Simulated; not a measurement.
# La2O2S2, r2SCANh: a self-consistent calculation at fixed positions

Program: an electronic-structure code (development build), plane waves with its own PAW datasets. The cell is a known structure type with other elements put in, at an estimated volume. It was generated, and needn't be a real material.

## Input

Lengths are in Å, energies in eV and positions fractional. Keys for the starting density, mixing and convergence are left out.

```yaml
crystal:
  lattice:
    - [4.056007, 0.0, 0.0]
    - [0.0, 4.056007, 0.0]
    - [0.0, 0.0, 6.777736]
  atoms:
    - { symbol: La, position: [0.0, 0.5, 0.178] }
    - { symbol: La, position: [0.5, 0.0, 0.822] }
    - { symbol: O, position: [0.0, 0.0, 0.0] }
    - { symbol: O, position: [0.5, 0.5, 0.0] }
    - { symbol: S, position: [0.0, 0.5, 0.635] }
    - { symbol: S, position: [0.5, 0.0, 0.365] }
kpoints:
  mp_grid: { grid: [3, 3, 2], shift: [0, 0, 0] }
magnetization:
  spin_polarized: false
scf:
  occupations: { method: fermi_dirac, width: 0.0719 }
hamiltonian:
  pseudopotentials: { kind: paw }
  xc: r2scanh
basis:
  ecutwfc: 500
```

## Result

The hybrid ran on the mesh above. Its free energy and density were then corrected to a 5×5×3 mesh, by adding the change that an r2SCAN run showed between the two meshes.

- Free energy: -15486.9914 eV per cell, -2581.1652 eV per atom (its zero depends on the PAW datasets)
- Valence electrons: 46
- k-points at the start of the run: 6
- Spin: not polarised

Electrons near each atom are the smooth valence density's integral over a sphere (radii in Å: La 1.40, O 0.95, S 1.32). The spheres may overlap, only waves up to 11 Å⁻¹ are summed, and the values aren't ionic charges.

| Atom | Electrons |
|---|---|
| La 1 | 8.26 |
| La 2 | 8.26 |
| O 3 | 5.75 |
| O 4 | 5.75 |
| S 5 | 5.14 |
| S 6 | 5.14 |

Long-wave Fourier components of the smooth valence density, as the integral over the cell of the density times exp(-iG·r), in electrons:

| h k l | d, Å | Re | Im |
|---|---|---|---|
| 0 0 1 | 6.778 | 12.3 | 0.00 |
| 0 1 1 | 3.480 | 0.00 | 4.13 |
| 0 1 -1 | 3.480 | 0.00 | -4.13 |
| 1 0 1 | 3.480 | 0.00 | -4.13 |
| 1 0 -1 | 3.480 | 0.00 | 4.13 |
| 0 0 2 | 3.389 | 3.06 | 0.00 |
| 1 1 0 | 2.868 | -3.32 | 0.00 |
| 1 -1 0 | 2.868 | -3.32 | 0.00 |
| 1 1 1 | 2.641 | 8.22 | 0.00 |
| 1 1 -1 | 2.641 | 8.22 | 0.00 |
| 1 -1 1 | 2.641 | 8.22 | 0.00 |
| 1 -1 -1 | 2.641 | 8.22 | 0.00 |
| 0 1 2 | 2.601 | 0.00 | 8.65 |
| 0 1 -2 | 2.601 | 0.00 | -8.65 |

This state isn't known to be the ground state.
